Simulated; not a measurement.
# I2Rb4N6, RPBE: a self-consistent calculation at fixed positions

Program: an electronic-structure code (development build), plane waves with its own PAW datasets. The cell is a known structure type with other elements put in, then strained and with its atoms displaced. It was generated, and needn't be a real material.

## Input

Lengths are in Å, energies in eV and positions fractional. Keys for the starting density, mixing and convergence are left out.

```yaml
crystal:
  lattice:
    - [4.254463, 4.933277, -0.082471]
    - [4.311592, -4.983511, -0.019743]
    - [1.586947, 0.042346, -8.14903]
  atoms:
    - { symbol: I, position: [0.653827, 0.909409, 0.941926] }
    - { symbol: I, position: [0.867684, 0.599922, 0.452671] }
    - { symbol: Rb, position: [0.138408, 0.886196, 0.992062] }
    - { symbol: Rb, position: [0.859173, 0.164373, 0.495857] }
    - { symbol: Rb, position: [0.635704, 0.353097, 0.958891] }
    - { symbol: Rb, position: [0.365592, 0.647262, 0.409807] }
    - { symbol: "N", position: [0.130237, 0.087878, 0.677662] }
    - { symbol: "N", position: [0.064442, 0.180437, 0.181384] }
    - { symbol: "N", position: [0.998141, 0.468787, 0.965166] }
    - { symbol: "N", position: [0.439545, 0.998222, 0.491876] }
    - { symbol: "N", position: [0.435458, 0.324994, 0.264471] }
    - { symbol: "N", position: [0.386638, 0.456683, 0.763793] }
kpoints:
  mp_grid: { grid: [3, 3, 3], shift: [0.0, 0.0, 0.5] }
magnetization:
  spin_polarized: false
scf:
  occupations: { method: fermi_dirac, width: 0.0724 }
  lower_state_search: "off"
hamiltonian:
  pseudopotentials: { kind: paw }
  xc: rpbe
basis:
  ecutwfc: 420
```

## Result

- Free energy: -30426.8107 eV per cell, -2535.5676 eV per atom (its zero depends on the PAW datasets)
- Energy extrapolated to zero smearing: -30426.6689 eV per cell
- Valence electrons: 100
- k-points at the start of the run: 14
- Spin: not polarised

Electrons near each atom are the smooth valence density's integral over a sphere (radii in Å: I 1.40, Rb 1.40, N 1.02). The spheres may overlap, only waves up to 11 Å⁻¹ are summed, and the values aren't ionic charges.

| Atom | Electrons |
|---|---|
| I 1 | 15.17 |
| I 2 | 15.18 |
| Rb 3 | 7.52 |
| Rb 4 | 7.58 |
| Rb 5 | 7.59 |
| Rb 6 | 7.54 |
| N 7 | 4.14 |
| N 8 | 4.14 |
| N 9 | 4.17 |
| N 10 | 4.15 |
| N 11 | 4.15 |
| N 12 | 4.13 |

Long-wave Fourier components of the smooth valence density, as its integral over the cell times exp(-iG·r), in electrons:

| h k l | d, Å | Re | Im |
|---|---|---|---|
| 0 0 1 | 8.129 | 0.37 | -0.24 |
| 0 1 0 | 6.448 | 0.37 | 2.61 |
| 1 0 0 | 6.361 | 1.29 | 11.8 |
| 0 1 1 | 5.460 | 13.2 | 5.64 |
| 1 0 1 | 5.457 | -10.7 | -1.49 |
| 1 -1 0 | 4.958 | -0.54 | -0.26 |
| 0 1 -1 | 4.724 | 13.5 | -8.48 |
| 1 0 -1 | 4.656 | -5.74 | 5.19 |
| 1 -1 1 | 4.257 | -2.38 | 8.00 |
| 1 -1 -1 | 4.209 | 6.65 | 5.50 |
| 1 1 0 | 4.194 | -5.70 | -2.37 |
| 1 1 1 | 4.080 | -0.81 | 8.32 |
| 0 0 2 | 4.064 | 33.3 | 21.7 |
| 1 0 2 | 3.709 | -5.99 | 12.7 |

This state isn't known to be the ground state.
